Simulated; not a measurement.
# Co2C2O6, PBEsol: a self-consistent calculation at fixed positions

Program: an electronic-structure code (development build), plane waves with its own PAW datasets. The cell is strained, with displaced atoms. It was generated, and needn't be a real material. It carries a charge of +2 e.

## Input

Lengths are in Å, energies in eV and positions fractional. Keys for the starting density, mixing and convergence are left out.

```yaml
crystal:
  lattice:
    - [4.62766, 0.017478, 0.042446]
    - [-2.298693, 3.910111, -0.042874]
    - [0.035322, -2.639311, 4.91865]
  atoms:
    - { symbol: Co, position: [0.973537, 0.013079, 0.002735], spin: 3.0 }
    - { symbol: Co, position: [0.506025, 0.014384, 0.504355], spin: -3.0 }
    - { symbol: C, position: [0.230327, 0.492942, 0.742251] }
    - { symbol: C, position: [0.759914, 0.518607, 0.267159] }
    - { symbol: O, position: [0.981679, 0.246549, 0.741856] }
    - { symbol: O, position: [0.511351, 0.491645, 0.745721] }
    - { symbol: O, position: [0.265416, 0.777085, 0.756896] }
    - { symbol: O, position: [0.020236, 0.761276, 0.28009] }
    - { symbol: O, position: [0.514319, 0.531253, 0.250238] }
    - { symbol: O, position: [0.754506, 0.201513, 0.24309] }
kpoints:
  mp_grid: { grid: [5, 5, 4], shift: [0.5, 0.5, 0.5] }
magnetization:
  spin_polarized: true
  magnetic_field: 21.72
scf:
  occupations: { method: fermi_dirac, width: 0.0344 }
hamiltonian:
  pseudopotentials: { kind: paw }
  xc: pbesol
total_charge: 2
basis:
  ecutwfc: 420
```

## Result

- Free energy: -14054.5410 eV per cell, -1405.4541 eV per atom (its zero depends on the PAW datasets)
- Energy extrapolated to zero smearing: -14054.5184 eV per cell
- Valence electrons: 76
- k-points at the start of the run: 50
- Spin: collinear
- Total spin moment of the cell: about 0.1 μB

Electrons near each atom are the smooth valence density's integral over a sphere (radii in Å: Co 1.39, C 1.06, O 0.95). The spheres may overlap, only waves up to 11 Å⁻¹ are summed, and the values aren't ionic charges. The spin moments are the program's own, from other spheres that don't overlap.

| Atom | Electrons | Spin moment, μB |
|---|---|---|
| Co 1 | 16.08 | -2.67 |
| Co 2 | 16.25 | 2.79 |
| C 3 | 7.02 | 0.00 |
| C 4 | 6.84 | 0.00 |
| O 5 | 6.16 | 0.00 |
| O 6 | 5.86 | 0.05 |
| O 7 | 6.04 | 0.03 |
| O 8 | 6.15 | 0.02 |
| O 9 | 6.05 | 0.01 |
| O 10 | 5.79 | -0.07 |

Long-wave Fourier components of the smooth valence density, as the integral over the cell of the density times exp(-iG·r), in electrons:

| h k l | d, Å | Re | Im |
|---|---|---|---|
| 0 0 1 | 4.903 | -1.43 | 0.27 |
| 1 0 0 | 3.868 | -0.10 | 3.54 |
| 1 -1 0 | 3.813 | -0.95 | 3.79 |
| 0 1 -1 | 3.797 | -1.31 | 0.27 |
| 1 -1 1 | 3.526 | 14.4 | 3.41 |
| 1 0 -1 | 3.498 | 11.9 | 2.60 |
| 0 1 0 | 3.443 | 14.7 | -1.23 |
| 1 0 1 | 2.721 | 33.0 | 0.63 |
| 0 1 -2 | 2.696 | 35.2 | -1.64 |
| 1 -1 -1 | 2.670 | 31.2 | 5.40 |
| 0 0 2 | 2.452 | -3.55 | 0.03 |
| 1 -1 2 | 2.389 | 2.42 | 1.01 |
| 1 0 -2 | 2.358 | -0.42 | 0.34 |
| 0 1 1 | 2.340 | 1.75 | -1.01 |

This state isn't known to be the ground state.
